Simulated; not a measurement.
# WSr2O6Rh, a composed functional: a self-consistent calculation at fixed positions

Program: an electronic-structure code (development build), plane waves with its own PAW datasets. The cell is a known structure type with other elements put in, at an estimated volume. It was generated, and needn't be a real material.

## Input

Lengths are in Å, energies in eV and positions fractional. Keys for the starting density, mixing and convergence are left out.

```yaml
crystal:
  lattice:
    - [0.0, 4.014135, 4.014135]
    - [4.014135, 0.0, 4.014135]
    - [4.014135, 4.014135, 0.0]
  atoms:
    - { symbol: W, position: [0.0, 0.0, 0.0] }
    - { symbol: Sr, position: [0.25, 0.25, 0.25] }
    - { symbol: Sr, position: [0.75, 0.75, 0.75] }
    - { symbol: O, position: [0.75, 0.25, 0.25] }
    - { symbol: O, position: [0.25, 0.75, 0.25] }
    - { symbol: O, position: [0.25, 0.75, 0.75] }
    - { symbol: O, position: [0.75, 0.25, 0.75] }
    - { symbol: O, position: [0.25, 0.25, 0.75] }
    - { symbol: O, position: [0.75, 0.75, 0.25] }
    - { symbol: Rh, position: [0.5, 0.5, 0.5] }
kpoints:
  mp_grid: { grid: [4, 4, 4], shift: [0.0, 0.0, 0.0] }
magnetization:
  spin_polarized: false
scf:
  occupations: { method: fermi_dirac }
  lower_state_search: "off"
hamiltonian:
  pseudopotentials: { kind: paw }
  xc: { exchange: { slater: 0.22, pbe: 0.78 }, correlation: lyp }
total_charge: -2
basis:
  ecutwfc: 420
```

## Result

- Free energy: -27043.2989 eV per cell, -2704.3299 eV per atom (its zero depends on the PAW datasets)
- Energy extrapolated to zero smearing: -27043.1062 eV per cell
- Valence electrons: 89
- k-points at the start of the run: 8
- Spin: not polarised

Electrons near each atom are the smooth valence density's integral over a sphere (radii in Å: W 1.40, Sr 1.40, O 0.95, Rh 1.40). The spheres may overlap, only waves up to 11 Å⁻¹ are summed, and the values aren't ionic charges.

| Atom | Electrons |
|---|---|
| W 1 | 13.33 |
| Sr 2 | 8.12 |
| Sr 3 | 8.12 |
| O 4 | 5.78 |
| O 5 | 5.78 |
| O 6 | 5.78 |
| O 7 | 5.78 |
| O 8 | 5.78 |
| O 9 | 5.78 |
| Rh 10 | 17.11 |

Long-wave Fourier components of the smooth valence density, as its integral over the cell times exp(-iG·r), in electrons:

| h k l | d, Å | Re | Im |
|---|---|---|---|
| 0 0 1 | 4.635 | -3.39 | 0.00 |
| 0 1 0 | 4.635 | -3.39 | 0.00 |
| 1 0 0 | 4.635 | -3.39 | 0.00 |
| 1 1 1 | 4.635 | -3.39 | 0.00 |
| 0 1 1 | 4.014 | 20.5 | 0.00 |
| 1 0 1 | 4.014 | 20.5 | 0.00 |
| 1 1 0 | 4.014 | 20.5 | 0.00 |
| 1 2 1 | 2.838 | 16.9 | 0.00 |
| 2 1 1 | 2.838 | 16.9 | 0.00 |
| 0 1 -1 | 2.838 | 16.9 | 0.00 |
| 1 0 -1 | 2.838 | 16.9 | 0.00 |
| 1 1 2 | 2.838 | 16.9 | 0.00 |
| 1 -1 0 | 2.838 | 16.9 | 0.00 |
| 0 1 2 | 2.421 | -3.15 | 0.00 |

This state isn't known to be the ground state.
